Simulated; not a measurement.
# N8C4Pb4, PBE: a self-consistent calculation at fixed positions

Program: an electronic-structure code (development build), plane waves with its own PAW datasets. The cell matches entry 2310547 of the Crystallography Open Database, at 0.998 times its volume per atom.

## Input

Lengths are in Å, energies in eV and positions fractional. Keys for the starting density, mixing and convergence are left out.

```yaml
crystal:
  lattice:
    - [5.549549, 0.0, 0.0]
    - [0.0, 11.72471, 0.0]
    - [0.0, 0.0, 3.864597]
  atoms:
    - { symbol: "N", position: [0.43, 0.144, 0.475] }
    - { symbol: "N", position: [0.57, 0.856, 0.975] }
    - { symbol: "N", position: [0.07, 0.644, 0.975] }
    - { symbol: "N", position: [0.93, 0.356, 0.475] }
    - { symbol: C, position: [0.62, 0.102, 0.46] }
    - { symbol: C, position: [0.38, 0.898, 0.96] }
    - { symbol: C, position: [0.88, 0.602, 0.96] }
    - { symbol: C, position: [0.12, 0.398, 0.46] }
    - { symbol: Pb, position: [0.1071, 0.1359, 0.0] }
    - { symbol: Pb, position: [0.8929, 0.8641, 0.5] }
    - { symbol: Pb, position: [0.3929, 0.6359, 0.5] }
    - { symbol: Pb, position: [0.6071, 0.3641, 0.0] }
    - { symbol: "N", position: [0.826, 0.059, 0.45] }
    - { symbol: "N", position: [0.174, 0.941, 0.95] }
    - { symbol: "N", position: [0.674, 0.559, 0.95] }
    - { symbol: "N", position: [0.326, 0.441, 0.45] }
kpoints:
  mp_grid: { grid: [3, 2, 5], shift: [0.5, 0.0, 0.5] }
magnetization:
  spin_polarized: false
scf:
  occupations: { method: fermi_dirac }
  lower_state_search: "off"
hamiltonian:
  pseudopotentials: { kind: paw }
  xc: pbe
basis:
  ecutwfc: 420
```

## Result

- Free energy: -51698.5729 eV per cell, -3231.1608 eV per atom (its zero depends on the PAW datasets)
- Energy extrapolated to zero smearing: -51698.5728 eV per cell
- Valence electrons: 112
- k-points at the start of the run: 12
- Spin: not polarised

Electrons near each atom are the smooth valence density's integral over a sphere (radii in Å: N 1.02, C 1.06, Pb 1.40). The spheres may overlap, only waves up to 11 Å⁻¹ are summed, and the values aren't ionic charges.

| Atom | Electrons |
|---|---|
| N 1 | 5.40 |
| N 2 | 5.40 |
| N 3 | 5.40 |
| N 4 | 5.40 |
| C 5 | 5.41 |
| C 6 | 5.41 |
| C 7 | 5.41 |
| C 8 | 5.41 |
| Pb 9 | 11.87 |
| Pb 10 | 11.87 |
| Pb 11 | 11.87 |
| Pb 12 | 11.87 |
| N 13 | 5.30 |
| N 14 | 5.30 |
| N 15 | 5.30 |
| N 16 | 5.30 |

Long-wave Fourier components of the smooth valence density, as its integral over the cell times exp(-iG·r), in electrons:

| h k l | d, Å | Re | Im |
|---|---|---|---|
| 0 2 0 | 5.862 | 6.65 | 0.00 |
| 1 1 0 | 5.016 | 12.5 | 0.00 |
| 1 -1 0 | 5.016 | 12.5 | 0.00 |
| 1 2 0 | 4.030 | -13.2 | 0.00 |
| 1 -2 0 | 4.030 | 13.2 | 0.00 |
| 0 1 1 | 3.670 | -5.18 | -3.03 |
| 0 1 -1 | 3.670 | 5.18 | -3.03 |
| 1 3 0 | 3.195 | -3.59 | 0.00 |
| 1 -3 0 | 3.195 | -3.59 | 0.00 |
| 1 1 1 | 3.061 | 4.27 | -24.5 |
| 1 1 -1 | 3.061 | -4.27 | -24.5 |
| 1 -1 1 | 3.061 | 4.27 | -24.5 |
| 1 -1 -1 | 3.061 | -4.27 | -24.5 |
| 0 4 0 | 2.931 | -45.7 | 0.00 |

This state isn't known to be the ground state.
